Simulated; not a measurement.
# Au4Cl12, PBE: a self-consistent calculation at fixed positions

Program: an electronic-structure code (development build), plane waves with its own PAW datasets. The cell is strained, with displaced atoms. It was generated, and needn't be a real material.

## Input

Lengths are in Å, energies in eV and positions fractional. Keys for the starting density, mixing and convergence are left out.

```yaml
crystal:
  lattice:
    - [6.428508, 0.121376, 0.106095]
    - [0.203957, 10.523197, -0.245333]
    - [-2.396936, -0.1785, 5.875115]
  atoms:
    - { symbol: Au, position: [0.030387, 0.082061, 0.207258] }
    - { symbol: Au, position: [0.956281, 0.599988, 0.268803] }
    - { symbol: Au, position: [0.967666, 0.918096, 0.765489] }
    - { symbol: Au, position: [0.048517, 0.410581, 0.711997] }
    - { symbol: Cl, position: [0.3497, 0.154842, 0.513528] }
    - { symbol: Cl, position: [0.696515, 0.670577, 0.990458] }
    - { symbol: Cl, position: [0.685192, 0.828656, 0.504647] }
    - { symbol: Cl, position: [0.332055, 0.34099, 0.985128] }
    - { symbol: Cl, position: [0.793307, 0.163465, 0.388746] }
    - { symbol: Cl, position: [0.158781, 0.661681, 0.091012] }
    - { symbol: Cl, position: [0.18371, 0.836695, 0.595914] }
    - { symbol: Cl, position: [0.808268, 0.344033, 0.876466] }
    - { symbol: Cl, position: [0.265778, 0.994211, 0.050067] }
    - { symbol: Cl, position: [0.746193, 0.497304, 0.396713] }
    - { symbol: Cl, position: [0.750977, 0.000825, 0.944266] }
    - { symbol: Cl, position: [0.258425, 0.504647, 0.549884] }
kpoints:
  mp_grid: { grid: [3, 2, 3], shift: [0.5, 0.5, 0.5] }
magnetization:
  spin_polarized: false
scf:
  occupations: { method: cold, width: 0.077 }
  lower_state_search: "off"
hamiltonian:
  pseudopotentials: { kind: paw }
  xc: pbe
total_charge: 1
basis:
  ecutwfc: 420
```

## Result

- Free energy: -65556.7264 eV per cell, -4097.2954 eV per atom (its zero depends on the PAW datasets)
- Energy extrapolated to zero smearing: -65556.7293 eV per cell
- Valence electrons: 159
- k-points at the start of the run: 9
- Spin: not polarised

Electrons near each atom are the smooth valence density's integral over a sphere (radii in Å: Au 1.40, Cl 1.28). The spheres may overlap, only waves up to 11 Å⁻¹ are summed, and the values aren't ionic charges.

| Atom | Electrons |
|---|---|
| Au 1 | 18.13 |
| Au 2 | 18.43 |
| Au 3 | 18.34 |
| Au 4 | 18.07 |
| Cl 5 | 6.09 |
| Cl 6 | 6.34 |
| Cl 7 | 6.26 |
| Cl 8 | 6.25 |
| Cl 9 | 6.13 |
| Cl 10 | 6.30 |
| Cl 11 | 6.27 |
| Cl 12 | 6.14 |
| Cl 13 | 6.35 |
| Cl 14 | 6.34 |
| Cl 15 | 6.48 |
| Cl 16 | 6.28 |

Long-wave Fourier components of the smooth valence density, as its integral over the cell times exp(-iG·r), in electrons:

| h k l | d, Å | Re | Im |
|---|---|---|---|
| 0 1 0 | 10.509 | 1.32 | 1.96 |
| 1 0 0 | 5.992 | 61.5 | 1.65 |
| 0 0 1 | 5.909 | 0.68 | 0.69 |
| 1 0 -1 | 5.265 | -2.74 | 1.07 |
| 0 1 -1 | 5.256 | 6.32 | -1.04 |
| 0 2 0 | 5.255 | 29.7 | -0.55 |
| 1 1 0 | 5.247 | -6.84 | 4.26 |
| 1 -1 0 | 5.164 | 7.90 | -3.41 |
| 0 1 1 | 5.051 | 11.2 | 0.98 |
| 1 1 -1 | 4.820 | 21.0 | -1.51 |
| 1 -1 -1 | 4.602 | 25.9 | -2.78 |
| 0 2 -1 | 4.021 | 60.8 | -3.12 |
| 1 2 0 | 3.987 | 27.1 | -3.00 |
| 1 -2 0 | 3.915 | 20.5 | -1.43 |

This state isn't known to be the ground state.
